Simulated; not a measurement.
# Tl2LuIO4, PBE: a self-consistent calculation at fixed positions

Program: an electronic-structure code (development build), plane waves with its own PAW datasets. The cell is a known structure type with other elements put in, then strained and with its atoms displaced. It was generated, and needn't be a real material.

## Input

Lengths are in Å, energies in eV and positions fractional. Keys for the starting density, mixing and convergence are left out.

```yaml
crystal:
  lattice:
    - [3.891905, 0.032374, 0.015307]
    - [0.032374, 3.874636, 0.029916]
    - [0.037154, 0.072614, 9.570422]
  atoms:
    - { symbol: Tl, position: [0.475563, 0.494666, 0.738788] }
    - { symbol: Tl, position: [0.444367, 0.501035, 0.256221] }
    - { symbol: Lu, position: [0.023412, 0.985618, 0.007875] }
    - { symbol: I, position: [0.010523, 0.996882, 0.502328] }
    - { symbol: O, position: [0.46468, 0.982321, 0.859212] }
    - { symbol: O, position: [0.999902, 0.533673, 0.846123] }
    - { symbol: O, position: [0.452381, 0.05892, 0.163166] }
    - { symbol: O, position: [0.991666, 0.530246, 0.153957] }
kpoints:
  mp_grid: { grid: [5, 5, 2], shift: [0.5, 0.5, 0.5] }
magnetization:
  spin_polarized: false
scf:
  occupations: { method: cold, width: 0.0309 }
  lower_state_search: "off"
hamiltonian:
  pseudopotentials: { kind: paw }
  xc: pbe
basis:
  ecutwfc: 420
```

## Result

- Free energy: -47402.1752 eV per cell, -5925.2719 eV per atom (its zero depends on the PAW datasets)
- Energy extrapolated to zero smearing: -47402.1750 eV per cell
- Valence electrons: 92
- k-points at the start of the run: 25
- Spin: not polarised

Electrons near each atom are the smooth valence density's integral over a sphere (radii in Å: Tl 1.40, Lu 1.40, I 1.40, O 0.95). The spheres may overlap, only waves up to 11 Å⁻¹ are summed, and the values aren't ionic charges.

| Atom | Electrons |
|---|---|
| Tl 1 | 11.25 |
| Tl 2 | 11.53 |
| Lu 3 | 22.88 |
| I 4 | 15.04 |
| O 5 | 5.62 |
| O 6 | 5.60 |
| O 7 | 5.71 |
| O 8 | 5.69 |

Long-wave Fourier components of the smooth valence density, as its integral over the cell times exp(-iG·r), in electrons:

| h k l | d, Å | Re | Im |
|---|---|---|---|
| 0 0 1 | 9.569 | 19.9 | -1.42 |
| 0 0 2 | 4.785 | 7.48 | -2.55 |
| 1 0 0 | 3.891 | 15.4 | -10.3 |
| 0 1 0 | 3.874 | 14.4 | 2.53 |
| 1 0 1 | 3.614 | 6.22 | -3.94 |
| 0 1 1 | 3.610 | 6.48 | 1.17 |
| 1 0 -1 | 3.595 | 9.89 | -2.22 |
| 0 1 -1 | 3.572 | 9.71 | 2.85 |
| 0 0 3 | 3.190 | -8.64 | -0.14 |
| 0 1 2 | 3.033 | 39.5 | 1.07 |
| 1 0 2 | 3.030 | 39.9 | -1.13 |
| 1 0 -2 | 3.008 | 40.1 | 2.95 |
| 0 1 -2 | 2.989 | 42.9 | 2.74 |
| 1 1 0 | 2.768 | 21.1 | 2.29 |

This state isn't known to be the ground state.
